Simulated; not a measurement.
# Si2Ni, PBEsol: a self-consistent calculation at fixed positions

Program: an electronic-structure code (development build), plane waves with its own PAW datasets. The cell is a known structure type with other elements put in, then strained and with its atoms displaced. It was generated, and needn't be a real material.

## Input

Lengths are in Å, energies in eV and positions fractional. Keys for the starting density, mixing and convergence are left out.

```yaml
crystal:
  lattice:
    - [3.473385, 0.001789, 0.006838]
    - [-1.735143, 3.008261, -0.007677]
    - [0.007666, -0.005512, 3.901265]
  atoms:
    - { symbol: Si, position: [0.371131, 0.693129, 0.497239] }
    - { symbol: Si, position: [0.693737, 0.299116, 0.497292] }
    - { symbol: Ni, position: [0.954272, 0.960987, 0.969621] }
kpoints:
  mp_grid: { grid: [6, 6, 5], shift: [0.0, 0.0, 0.0] }
magnetization:
  spin_polarized: false
scf:
  occupations: { method: fermi_dirac }
  lower_state_search: "off"
hamiltonian:
  pseudopotentials: { kind: paw }
  xc: pbesol
basis:
  ecutwfc: 420
```

## Result

- Free energy: -7043.9599 eV per cell, -2347.9866 eV per atom (its zero depends on the PAW datasets)
- Energy extrapolated to zero smearing: -7043.9395 eV per cell
- Valence electrons: 26
- k-points at the start of the run: 92
- Spin: not polarised

Electrons near each atom are the smooth valence density's integral over a sphere (radii in Å: Si 1.40, Ni 1.38). The spheres may overlap, only waves up to 11 Å⁻¹ are summed, and the values aren't ionic charges.

| Atom | Electrons |
|---|---|
| Si 1 | 4.45 |
| Si 2 | 4.45 |
| Ni 3 | 17.40 |

Long-wave Fourier components of the smooth valence density, as its integral over the cell times exp(-iG·r), in electrons:

| h k l | d, Å | Re | Im |
|---|---|---|---|
| 0 0 1 | 3.901 | 11.0 | 2.81 |
| 1 0 0 | 3.010 | 11.9 | 4.16 |
| 0 1 0 | 3.009 | 12.5 | 3.31 |
| 1 -1 0 | 3.007 | 12.2 | 0.94 |
| 1 -1 1 | 2.387 | 12.3 | 2.67 |
| 0 1 -1 | 2.386 | 12.2 | 0.64 |
| 1 0 1 | 2.385 | 11.1 | 5.45 |
| 1 0 -1 | 2.381 | 12.4 | 1.04 |
| 0 1 1 | 2.379 | 11.1 | 5.09 |
| 1 -1 -1 | 2.376 | 12.4 | -1.92 |
| 0 0 2 | 1.951 | 9.81 | 3.86 |
| 1 1 0 | 1.738 | 7.46 | 4.79 |
| 2 -1 0 | 1.737 | 8.42 | 3.16 |
| 1 -2 0 | 1.736 | 8.63 | -1.75 |

This state isn't known to be the ground state.
